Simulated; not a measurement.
# Ba2F2Zn2Sb2, a composed functional: a self-consistent calculation at fixed positions

Program: an electronic-structure code (development build), plane waves with its own PAW datasets. The cell is strained, with displaced atoms. It was generated, and needn't be a real material.

## Input

Lengths are in Å, energies in eV and positions fractional. Keys for the starting density, mixing and convergence are left out.

```yaml
crystal:
  lattice:
    - [4.370855, 0.004322, 0.003959]
    - [0.004322, 4.386096, 0.003647]
    - [0.008722, 0.008036, 9.710899]
  atoms:
    - { symbol: Ba, position: [0.738729, 0.787903, 0.351923] }
    - { symbol: Ba, position: [0.235906, 0.220904, 0.603046] }
    - { symbol: F, position: [0.322562, 0.738758, 0.495943] }
    - { symbol: F, position: [0.803581, 0.245901, 0.524695] }
    - { symbol: Zn, position: [0.281328, 0.707672, 0.03843] }
    - { symbol: Zn, position: [0.790967, 0.241341, 0.022718] }
    - { symbol: Sb, position: [0.224673, 0.306449, 0.151724] }
    - { symbol: Sb, position: [0.765007, 0.704862, 0.834026] }
kpoints:
  mp_grid: { grid: [4, 4, 2], shift: [0.0, 0.0, 0.5] }
magnetization:
  spin_polarized: false
scf:
  occupations: { method: fermi_dirac, width: 0.0713 }
  lower_state_search: "off"
hamiltonian:
  pseudopotentials: { kind: paw }
  xc: { exchange: { b88: 0.22, rpw86: 0.78 }, correlation: vwn5 }
basis:
  ecutwfc: 420
```

## Result

- Free energy: -33706.1686 eV per cell, -4213.2711 eV per atom (its zero depends on the PAW datasets)
- Energy extrapolated to zero smearing: -33706.1615 eV per cell
- Valence electrons: 88
- k-points at the start of the run: 16
- Spin: not polarised

Electrons near each atom are the smooth valence density's integral over a sphere (radii in Å: Ba 1.40, F 0.96, Zn 1.40, Sb 1.40). The spheres may overlap, only waves up to 11 Å⁻¹ are summed, and the values aren't ionic charges.

| Atom | Electrons |
|---|---|
| Ba 1 | 7.44 |
| Ba 2 | 7.63 |
| F 3 | 6.80 |
| F 4 | 6.84 |
| Zn 5 | 11.68 |
| Zn 6 | 11.46 |
| Sb 7 | 13.72 |
| Sb 8 | 13.18 |

Long-wave Fourier components of the smooth valence density, as its integral over the cell times exp(-iG·r), in electrons:

| h k l | d, Å | Re | Im |
|---|---|---|---|
| 0 0 1 | 9.711 | 12.0 | -4.47 |
| 0 0 2 | 4.855 | 21.4 | -10.2 |
| 0 1 0 | 4.386 | -7.19 | -0.23 |
| 1 0 0 | 4.371 | 2.88 | 0.15 |
| 0 1 1 | 4.000 | -15.3 | 0.54 |
| 0 1 -1 | 3.995 | 1.55 | -0.72 |
| 1 0 1 | 3.988 | -10.3 | 0.69 |
| 1 0 -1 | 3.983 | 15.7 | -0.31 |
| 0 1 2 | 3.257 | -24.0 | -2.50 |
| 0 1 -2 | 3.252 | 24.9 | -6.23 |
| 1 0 2 | 3.251 | -25.3 | -4.93 |
| 1 0 -2 | 3.246 | 23.5 | -1.44 |
| 0 0 3 | 3.237 | -9.76 | -7.42 |
| 1 1 0 | 3.099 | 2.35 | -5.27 |

This state isn't known to be the ground state.
